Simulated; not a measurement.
# In4N4K2, PBE0: a self-consistent calculation at fixed positions

Program: an electronic-structure code (development build), plane waves with its own PAW datasets. The cell is a known structure type with other elements put in, at an estimated volume. It was generated, and needn't be a real material.

## Input

Lengths are in Å, energies in eV and positions fractional. Keys for the starting density, mixing and convergence are left out.

```yaml
crystal:
  lattice:
    - [3.973681, 0.0, 0.0]
    - [-1.986841, 3.441312, 0.0]
    - [0.0, 0.0, 16.980249]
  atoms:
    - { symbol: In, position: [0.33333, 0.66667, 0.17198] }
    - { symbol: In, position: [0.66667, 0.33333, 0.67198] }
    - { symbol: In, position: [0.33333, 0.66667, 0.32802] }
    - { symbol: In, position: [0.66667, 0.33333, 0.82802] }
    - { symbol: "N", position: [0.33333, 0.66667, 0.60362] }
    - { symbol: "N", position: [0.66667, 0.33333, 0.10362] }
    - { symbol: "N", position: [0.33333, 0.66667, 0.89638] }
    - { symbol: "N", position: [0.66667, 0.33333, 0.39638] }
    - { symbol: K, position: [0.0, 0.0, 0.0] }
    - { symbol: K, position: [0.0, 0.0, 0.5] }
kpoints:
  mp_grid: { grid: [3, 3, 1], shift: [0, 0, 0] }
magnetization:
  spin_polarized: false
scf:
  occupations: { method: fermi_dirac }
hamiltonian:
  pseudopotentials: { kind: paw }
  xc: pbe0
basis:
  ecutwfc: 420
```

## Result

The hybrid ran on the mesh above. Its free energy and density were then corrected to a 5×5×1 mesh, by adding the change that a PBE run showed between the two meshes.

- Free energy: -27008.0259 eV per cell, -2700.8026 eV per atom (its zero depends on the PAW datasets)
- Valence electrons: 90
- k-points at the start of the run: 3
- Spin: not polarised

Electrons near each atom are the smooth valence density's integral over a sphere (radii in Å: In 1.40, N 1.02, K 1.40). The spheres may overlap, only waves up to 11 Å⁻¹ are summed, and the values aren't ionic charges.

| Atom | Electrons |
|---|---|
| In 1 | 11.26 |
| In 2 | 11.26 |
| In 3 | 11.26 |
| In 4 | 11.26 |
| N 5 | 4.42 |
| N 6 | 4.42 |
| N 7 | 4.42 |
| N 8 | 4.42 |
| K 9 | 7.87 |
| K 10 | 7.87 |

Long-wave Fourier components of the smooth valence density, as its integral over the cell times exp(-iG·r), in electrons:

| h k l | d, Å | Re | Im |
|---|---|---|---|
| 0 0 2 | 8.490 | -4.98 | 0.00 |
| 0 0 4 | 4.245 | -16.2 | 0.00 |
| 1 0 0 | 3.441 | -13.0 | 0.00 |
| 0 1 0 | 3.441 | -13.0 | 0.00 |
| 1 -1 0 | 3.441 | -13.0 | 0.00 |
| 1 0 1 | 3.373 | -17.4 | 0.00 |
| 1 0 -1 | 3.373 | 17.4 | 0.00 |
| 0 1 1 | 3.373 | 17.4 | 0.00 |
| 0 1 -1 | 3.373 | -17.4 | 0.00 |
| 1 -1 1 | 3.373 | 17.4 | 0.00 |
| 1 -1 -1 | 3.373 | -17.4 | 0.00 |
| 1 0 2 | 3.189 | 17.8 | 0.00 |
| 1 0 -2 | 3.189 | 17.8 | 0.00 |
| 0 1 2 | 3.189 | 17.8 | 0.00 |

This state isn't known to be the ground state.
